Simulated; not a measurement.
# FeV3, PBE: a self-consistent calculation at fixed positions

Program: an electronic-structure code (development build), plane waves with its own PAW datasets. The cell is a known structure type with other elements put in, then strained and with its atoms displaced. It was generated, and needn't be a real material.

## Input

Lengths are in Å, energies in eV and positions fractional. Keys for the starting density, mixing and convergence are left out.

```yaml
crystal:
  lattice:
    - [4.576171, -0.011291, 0.014186]
    - [-0.011291, 4.563515, 0.003926]
    - [0.014186, 0.003926, 4.552619]
  atoms:
    - { symbol: Fe, position: [0.012657, 0.939481, 0.004336] }
    - { symbol: V, position: [0.510383, 0.050915, 0.46548] }
    - { symbol: V, position: [0.036453, 0.55862, 0.498052] }
    - { symbol: V, position: [0.460339, 0.545778, 0.012562] }
kpoints:
  mp_grid: { grid: [4, 4, 4], shift: [0.5, 0.0, 0.0] }
magnetization:
  spin_polarized: false
scf:
  occupations: { method: fermi_dirac }
  lower_state_search: "off"
hamiltonian:
  pseudopotentials: { kind: paw }
  xc: pbe
basis:
  ecutwfc: 420
```

## Result

- Free energy: -13210.0559 eV per cell, -3302.5140 eV per atom (its zero depends on the PAW datasets)
- Energy extrapolated to zero smearing: -13209.8268 eV per cell
- Valence electrons: 55
- k-points at the start of the run: 32
- Spin: not polarised

Electrons near each atom are the smooth valence density's integral over a sphere (radii in Å: Fe 1.40, V 1.40). The spheres may overlap, only waves up to 11 Å⁻¹ are summed, and the values aren't ionic charges.

| Atom | Electrons |
|---|---|
| Fe 1 | 15.06 |
| V 2 | 11.51 |
| V 3 | 11.57 |
| V 4 | 11.58 |

Long-wave Fourier components of the smooth valence density, as its integral over the cell times exp(-iG·r), in electrons:

| h k l | d, Å | Re | Im |
|---|---|---|---|
| 1 0 0 | 4.576 | 3.27 | -5.43 |
| 0 1 0 | 4.564 | 2.84 | 8.56 |
| 0 0 1 | 4.553 | 3.45 | -3.61 |
| 1 -1 0 | 3.239 | 1.10 | -4.24 |
| 1 0 1 | 3.237 | 3.39 | 0.48 |
| 0 1 1 | 3.226 | 2.55 | 5.14 |
| 1 1 0 | 3.223 | 4.83 | 11.4 |
| 0 1 -1 | 3.220 | 3.03 | 7.74 |
| 1 0 -1 | 3.217 | 3.59 | -3.77 |
| 1 -1 1 | 2.643 | 29.8 | 2.87 |
| 1 1 1 | 2.638 | 30.9 | -3.39 |
| 1 -1 -1 | 2.635 | 30.2 | 1.11 |
| 1 1 -1 | 2.624 | 29.3 | -4.75 |
| 2 0 0 | 2.288 | 27.4 | -2.07 |

This state isn't known to be the ground state.
